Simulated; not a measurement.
# Ba3In2O6, r2SCAN with spin-orbit coupling: a self-consistent calculation at fixed positions

Program: an electronic-structure code (development build), plane waves with its own PAW datasets. The cell is strained, with displaced atoms. It was generated, and needn't be a real material.

## Input

Lengths are in Å, energies in eV and positions fractional. Keys for the starting density, mixing and convergence are left out.

```yaml
crystal:
  lattice:
    - [0.038266, 4.135612, -0.006455]
    - [4.061474, 0.038266, -0.013256]
    - [2.084158, 2.103637, -10.46378]
  atoms:
    - { symbol: Ba, position: [0.494972, 0.485754, 0.994803] }
    - { symbol: In, position: [0.105598, 0.111673, 0.789872] }
    - { symbol: In, position: [0.900982, 0.89013, 0.211739] }
    - { symbol: O, position: [0.201518, 0.207258, 0.595232] }
    - { symbol: O, position: [0.802454, 0.812886, 0.398641] }
    - { symbol: Ba, position: [0.668932, 0.656712, 0.635929] }
    - { symbol: Ba, position: [0.31693, 0.322241, 0.373454] }
    - { symbol: O, position: [0.100428, 0.571383, 0.829898] }
    - { symbol: O, position: [0.576431, 0.068158, 0.841082] }
    - { symbol: O, position: [0.948711, 0.4177, 0.160731] }
    - { symbol: O, position: [0.42326, 0.909098, 0.156537] }
kpoints:
  mp_grid: { grid: [5, 5, 2], shift: [0.0, 0.0, 0.5] }
magnetization:
  noncollinear: true
  spin_orbit: true
scf:
  occupations: { method: fermi_dirac }
hamiltonian:
  pseudopotentials: { kind: paw_fr }
  xc: r2scan
total_charge: 1
basis:
  ecutwfc: 500
```

## Result

- Free energy: -32488.0144 eV per cell, -2953.4559 eV per atom (its zero depends on the PAW datasets)
- Energy extrapolated to zero smearing: -32487.9065 eV per cell
- Valence electrons: 91
- k-points at the start of the run: 25
- Spin: spinor wavefunctions, with every site's spin moment under 0.01 μB

Electrons near each atom are the smooth valence density's integral over a sphere (radii in Å: Ba 1.40, In 1.40, O 0.95). The spheres may overlap, only waves up to 11 Å⁻¹ are summed, and the values aren't ionic charges.

| Atom | Electrons |
|---|---|
| Ba 1 | 7.46 |
| In 2 | 11.86 |
| In 3 | 11.87 |
| O 4 | 5.69 |
| O 5 | 5.69 |
| Ba 6 | 7.39 |
| Ba 7 | 7.42 |
| O 8 | 5.71 |
| O 9 | 5.68 |
| O 10 | 5.66 |
| O 11 | 5.64 |

Long-wave Fourier components of the smooth valence density, as its integral over the cell times exp(-iG·r), in electrons:

| h k l | d, Å | Re | Im |
|---|---|---|---|
| 0 0 1 | 10.454 | 5.56 | 0.66 |
| 0 0 2 | 5.227 | -18.9 | 0.46 |
| 1 0 1 | 4.059 | 7.84 | -1.92 |
| 1 0 0 | 4.054 | 7.69 | -2.17 |
| 0 1 1 | 3.991 | 9.53 | -0.90 |
| 0 1 0 | 3.982 | 6.75 | -0.78 |
| 1 0 2 | 3.561 | -12.5 | -0.53 |
| 1 0 -1 | 3.551 | -11.2 | 0.93 |
| 0 1 2 | 3.519 | -9.54 | -0.25 |
| 0 1 -1 | 3.499 | -11.1 | 1.30 |
| 0 0 3 | 3.485 | -16.9 | -0.94 |
| 1 0 3 | 2.945 | -15.5 | 1.44 |
| 1 0 -2 | 2.936 | -14.8 | 0.73 |
| 1 1 1 | 2.925 | 15.6 | 0.14 |

A later search on this cell and these settings reached a lower state, so the state above isn't the ground state.
